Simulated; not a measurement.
# Sc6Sn2B2, r2SCAN: a self-consistent calculation at fixed positions

Program: an electronic-structure code (development build), plane waves with its own PAW datasets. The cell is strained, with displaced atoms. It was generated, and needn't be a real material.

## Input

Lengths are in Å, energies in eV and positions fractional. Keys for the starting density, mixing and convergence are left out.

```yaml
crystal:
  lattice:
    - [9.223214, 0.079374, -0.020181]
    - [0.039687, 4.632501, -0.115137]
    - [-0.01009, -0.115137, 4.610762]
  atoms:
    - { symbol: Sc, position: [0.984775, 0.509822, 0.510946] }
    - { symbol: Sc, position: [0.517568, 0.489041, 0.489942] }
    - { symbol: Sc, position: [0.238861, 0.99912, 0.498162] }
    - { symbol: Sc, position: [0.749096, 0.035361, 0.478597] }
    - { symbol: Sc, position: [0.253539, 0.51761, 0.983071] }
    - { symbol: Sc, position: [0.743157, 0.464765, 0.967061] }
    - { symbol: Sn, position: [0.013527, 0.987854, 0.016654] }
    - { symbol: Sn, position: [0.505719, 0.99751, 0.001787] }
    - { symbol: B, position: [0.235583, 0.528184, 0.531571] }
    - { symbol: B, position: [0.745812, 0.52611, 0.52713] }
kpoints:
  mp_grid: { grid: [2, 4, 4], shift: [0.5, 0.0, 0.0] }
magnetization:
  spin_polarized: false
scf:
  occupations: { method: fermi_dirac, width: 0.0218 }
  lower_state_search: "off"
hamiltonian:
  pseudopotentials: { kind: paw }
  xc: r2scan
basis:
  ecutwfc: 500
```

## Result

- Free energy: -25239.3062 eV per cell, -2523.9306 eV per atom (its zero depends on the PAW datasets)
- Energy extrapolated to zero smearing: -25239.3055 eV per cell
- Valence electrons: 100
- k-points at the start of the run: 16
- Spin: not polarised

Electrons near each atom are the smooth valence density's integral over a sphere (radii in Å: Sc 1.40, Sn 1.40, B 1.15). The spheres may overlap, only waves up to 11 Å⁻¹ are summed, and the values aren't ionic charges.

| Atom | Electrons |
|---|---|
| Sc 1 | 9.65 |
| Sc 2 | 9.65 |
| Sc 3 | 9.61 |
| Sc 4 | 9.64 |
| Sc 5 | 9.66 |
| Sc 6 | 9.73 |
| Sn 7 | 12.35 |
| Sn 8 | 12.35 |
| B 9 | 2.98 |
| B 10 | 3.19 |

Long-wave Fourier components of the smooth valence density, as its integral over the cell times exp(-iG·r), in electrons:

| h k l | d, Å | Re | Im |
|---|---|---|---|
| 1 0 0 | 9.222 | 0.16 | 1.49 |
| 0 1 0 | 4.628 | 0.32 | -0.97 |
| 2 0 0 | 4.611 | -0.17 | -5.10 |
| 0 0 1 | 4.606 | 0.15 | 1.12 |
| 1 1 0 | 4.165 | 5.38 | -0.44 |
| 1 0 -1 | 4.127 | -1.40 | -2.25 |
| 1 0 1 | 4.115 | -1.08 | -2.21 |
| 1 -1 0 | 4.108 | -3.75 | -3.93 |
| 0 1 -1 | 3.349 | 8.47 | 5.91 |
| 2 1 0 | 3.295 | 7.78 | 0.09 |
| 2 0 -1 | 3.265 | 8.11 | 2.05 |
| 2 0 1 | 3.253 | 7.62 | -3.53 |
| 2 -1 0 | 3.239 | 7.97 | -4.55 |
| 0 1 1 | 3.186 | 7.84 | -3.69 |

This state isn't known to be the ground state.
